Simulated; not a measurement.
# S8Cs2Ga4Cu2, PBE: a self-consistent calculation at fixed positions

Program: an electronic-structure code (development build), plane waves with its own PAW datasets. The cell is disordered. It was generated, and needn't be a real material.

## Input

Lengths are in Å, energies in eV and positions fractional. Keys for the starting density, mixing and convergence are left out.

```yaml
crystal:
  lattice:
    - [7.126658, 0.33708, 0.980034]
    - [1.053223, 8.59657, 0.580934]
    - [-0.187364, 0.700575, 6.788939]
  atoms:
    - { symbol: S, position: [0.585076, 0.010312, 0.614903] }
    - { symbol: S, position: [0.995346, 0.295733, 0.438089] }
    - { symbol: Cs, position: [0.053599, 0.891436, 0.45349] }
    - { symbol: Cs, position: [0.60282, 0.833246, 0.108086] }
    - { symbol: S, position: [0.983862, 0.532294, 0.053135] }
    - { symbol: S, position: [0.317365, 0.139145, 0.838342] }
    - { symbol: S, position: [0.360979, 0.329141, 0.068282] }
    - { symbol: S, position: [0.628706, 0.49316, 0.906132] }
    - { symbol: Ga, position: [0.689262, 0.20166, 0.830509] }
    - { symbol: Ga, position: [0.610776, 0.516422, 0.516978] }
    - { symbol: Ga, position: [0.948124, 0.51154, 0.677258] }
    - { symbol: Ga, position: [0.280613, 0.580248, 0.796964] }
    - { symbol: S, position: [0.000366, 0.002072, 0.922392] }
    - { symbol: S, position: [0.046544, 0.232842, 0.084618] }
    - { symbol: Cu, position: [0.684776, 0.290861, 0.250518] }
    - { symbol: Cu, position: [0.261674, 0.487358, 0.385826] }
kpoints:
  mp_grid: { grid: [3, 2, 3], shift: [0.0, 0.5, 0.0] }
magnetization:
  spin_polarized: true
scf:
  occupations: { method: methfessel_paxton, width: 0.1154 }
hamiltonian:
  pseudopotentials: { kind: paw }
  xc: pbe
basis:
  ecutwfc: 420
```

## Result

- Free energy: -46937.3571 eV per cell, -2933.5848 eV per atom (its zero depends on the PAW datasets)
- Energy extrapolated to zero smearing: -46937.3572 eV per cell
- Valence electrons: 156
- k-points at the start of the run: 9
- Spin: collinear, with every site's spin moment under 0.01 μB

Electrons near each atom are the smooth valence density's integral over a sphere (radii in Å: S 1.32, Cs 1.40, Ga 1.40, Cu 1.40). The spheres may overlap, only waves up to 11 Å⁻¹ are summed, and the values aren't ionic charges.

| Atom | Electrons |
|---|---|
| S 1 | 5.09 |
| S 2 | 5.12 |
| Cs 3 | 6.70 |
| Cs 4 | 6.71 |
| S 5 | 5.13 |
| S 6 | 5.04 |
| S 7 | 5.15 |
| S 8 | 5.21 |
| Ga 9 | 11.69 |
| Ga 10 | 11.72 |
| Ga 11 | 11.79 |
| Ga 12 | 11.75 |
| S 13 | 5.10 |
| S 14 | 5.13 |
| Cu 15 | 18.05 |
| Cu 16 | 18.05 |

Long-wave Fourier components of the smooth valence density, as its integral over the cell times exp(-iG·r), in electrons:

| h k l | d, Å | Re | Im |
|---|---|---|---|
| 0 1 0 | 8.451 | -44.4 | -30.3 |
| 1 0 0 | 7.063 | -4.96 | 8.26 |
| 0 0 1 | 6.709 | -6.04 | 2.36 |
| 1 1 0 | 5.905 | 21.4 | 18.5 |
| 0 1 1 | 5.681 | 7.53 | -5.52 |
| 1 0 1 | 5.089 | -0.33 | 9.48 |
| 1 -1 0 | 5.037 | -16.7 | 7.19 |
| 0 1 -1 | 4.912 | 31.3 | -10.2 |
| 1 1 1 | 4.878 | -2.81 | -10.9 |
| 1 0 -1 | 4.667 | -3.72 | 1.30 |
| 0 2 0 | 4.226 | 23.8 | -0.07 |
| 1 1 -1 | 4.090 | -4.45 | 6.93 |
| 1 -1 -1 | 4.081 | -6.18 | 5.79 |
| 1 -1 1 | 3.978 | 0.32 | -10.2 |

This state isn't known to be the ground state.
